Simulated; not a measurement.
# NS2Cl6Sb, PBE: a self-consistent calculation at fixed positions

Program: an electronic-structure code (development build), plane waves with its own PAW datasets. The cell is strained, with displaced atoms. It was generated, and needn't be a real material.

## Input

Lengths are in Å, energies in eV and positions fractional. Keys for the starting density, mixing and convergence are left out.

```yaml
crystal:
  lattice:
    - [-0.164576, 0.027257, 7.278429]
    - [4.638826, -4.049799, 3.515609]
    - [4.823942, 4.073746, -3.732071]
  atoms:
    - { symbol: "N", position: [0.986492, 0.50781, 0.51243] }
    - { symbol: S, position: [0.200147, 0.312324, 0.685405] }
    - { symbol: S, position: [0.812266, 0.702259, 0.325722] }
    - { symbol: Cl, position: [0.289024, 0.688784, 0.26019] }
    - { symbol: Cl, position: [0.709412, 0.30346, 0.701816] }
    - { symbol: Sb, position: [0.021358, 0.995247, 0.017212] }
    - { symbol: Cl, position: [0.211446, 0.198078, 0.183706] }
    - { symbol: Cl, position: [0.256017, 0.823862, 0.843936] }
    - { symbol: Cl, position: [0.768124, 0.179937, 0.206584] }
    - { symbol: Cl, position: [0.770421, 0.810195, 0.837369] }
kpoints:
  mp_grid: { grid: [4, 3, 3], shift: [0.0, 0.0, 0.0] }
magnetization:
  spin_polarized: false
scf:
  occupations: { method: fermi_dirac }
  lower_state_search: "off"
hamiltonian:
  pseudopotentials: { kind: paw }
  xc: pbe
basis:
  ecutwfc: 420
```

## Result

- Free energy: -15152.1943 eV per cell, -1515.2194 eV per atom (its zero depends on the PAW datasets)
- Energy extrapolated to zero smearing: -15152.1938 eV per cell
- Valence electrons: 74
- k-points at the start of the run: 19
- Spin: not polarised

Electrons near each atom are the smooth valence density's integral over a sphere (radii in Å: N 1.02, S 1.32, Cl 1.28, Sb 1.40). The spheres may overlap, only waves up to 11 Å⁻¹ are summed, and the values aren't ionic charges.

| Atom | Electrons |
|---|---|
| N 1 | 5.26 |
| S 2 | 5.71 |
| S 3 | 5.61 |
| Cl 4 | 6.26 |
| Cl 5 | 6.13 |
| Sb 6 | 13.18 |
| Cl 7 | 6.25 |
| Cl 8 | 6.19 |
| Cl 9 | 6.12 |
| Cl 10 | 6.16 |

Long-wave Fourier components of the smooth valence density, as its integral over the cell times exp(-iG·r), in electrons:

| h k l | d, Å | Re | Im |
|---|---|---|---|
| 0 0 1 | 6.190 | 12.4 | -2.23 |
| 0 1 0 | 6.157 | 10.1 | 0.46 |
| 1 0 -1 | 5.896 | 11.2 | -1.82 |
| 1 1 0 | 5.642 | 11.0 | -1.56 |
| 1 0 0 | 5.447 | 19.2 | -1.17 |
| 1 1 -1 | 5.406 | 17.7 | 0.73 |
| 0 1 1 | 4.728 | 20.0 | 1.21 |
| 0 1 -1 | 4.075 | 20.0 | 4.25 |
| 2 1 -1 | 3.636 | 11.2 | -3.12 |
| 1 0 -2 | 3.627 | 15.0 | 1.41 |
| 1 -1 -1 | 3.626 | 9.87 | 0.81 |
| 1 1 1 | 3.518 | 14.1 | -3.91 |
| 1 2 0 | 3.495 | 11.3 | -1.93 |
| 1 -1 0 | 3.357 | 4.28 | -0.76 |

This state isn't known to be the ground state.
